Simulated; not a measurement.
# Gd4Si4, PBE: a self-consistent calculation at fixed positions

Program: an electronic-structure code (development build), plane waves with its own PAW datasets. The cell matches entry 9007791 of the Crystallography Open Database, at 1.022 times its volume per atom.

## Input

Lengths are in Å, energies in eV and positions fractional. Keys for the starting density, mixing and convergence are left out.

```yaml
crystal:
  lattice:
    - [8.03209749, 0.0, 0.0]
    - [0.0, 3.88659628, 0.0]
    - [0.0, 0.0, 5.7956424]
  atoms:
    - { symbol: Gd, position: [0.1791, 0.25, 0.3857] }
    - { symbol: Gd, position: [0.3209, 0.75, 0.8857] }
    - { symbol: Gd, position: [0.6791, 0.25, 0.1143] }
    - { symbol: Gd, position: [0.8209, 0.75, 0.6143] }
    - { symbol: Si, position: [0.5371, 0.25, 0.6269] }
    - { symbol: Si, position: [0.9629, 0.75, 0.1269] }
    - { symbol: Si, position: [0.0371, 0.25, 0.8731] }
    - { symbol: Si, position: [0.4629, 0.75, 0.3731] }
kpoints:
  mp_grid: { grid: [3, 5, 3], shift: [0.0, 0.5, 0.0] }
magnetization:
  spin_polarized: true
scf:
  occupations: { method: fermi_dirac, width: 0.0168 }
hamiltonian:
  pseudopotentials: { kind: paw }
  xc: pbe
basis:
  ecutwfc: 420
```

## Result

- Free energy: -39878.5793 eV per cell, -4984.8224 eV per atom (its zero depends on the PAW datasets)
- Energy extrapolated to zero smearing: -39878.5758 eV per cell
- Valence electrons: 88
- k-points at the start of the run: 12
- Spin: collinear
- Total spin moment of the cell: about 28.8 μB

Electrons near each atom are the smooth valence density's integral over a sphere (radii in Å: Gd 1.40, Si 1.40). The spheres may overlap, only waves up to 11 Å⁻¹ are summed, and the values aren't ionic charges. The spin moments are the program's own, from other spheres that don't overlap.

| Atom | Electrons | Spin moment, μB |
|---|---|---|
| Gd 1 | 15.74 | 7.03 |
| Gd 2 | 15.74 | 7.03 |
| Gd 3 | 15.74 | 7.03 |
| Gd 4 | 15.74 | 7.03 |
| Si 5 | 3.40 | -0.04 |
| Si 6 | 3.40 | -0.04 |
| Si 7 | 3.40 | -0.04 |
| Si 8 | 3.40 | -0.04 |

Long-wave Fourier components of the smooth valence density, as its integral over the cell times exp(-iG·r), in electrons:

| h k l | d, Å | Re | Im |
|---|---|---|---|
| 1 0 1 | 4.700 | -11.5 | 0.00 |
| 1 0 -1 | 4.700 | -11.5 | 0.00 |
| 2 0 0 | 4.016 | -25.1 | 0.00 |
| 2 0 1 | 3.301 | -21.2 | 0.00 |
| 2 0 -1 | 3.301 | 21.2 | 0.00 |
| 0 1 1 | 3.228 | -25.1 | 0.00 |
| 0 1 -1 | 3.228 | 25.1 | 0.00 |
| 1 1 1 | 2.995 | 27.4 | 0.00 |
| 1 1 -1 | 2.995 | 27.4 | 0.00 |
| 1 -1 1 | 2.995 | -27.4 | 0.00 |
| 1 -1 -1 | 2.995 | -27.4 | 0.00 |
| 0 0 2 | 2.898 | 5.08 | 0.00 |
| 2 1 0 | 2.793 | -31.8 | 0.00 |
| 2 -1 0 | 2.793 | 31.8 | 0.00 |

This state isn't known to be the ground state.
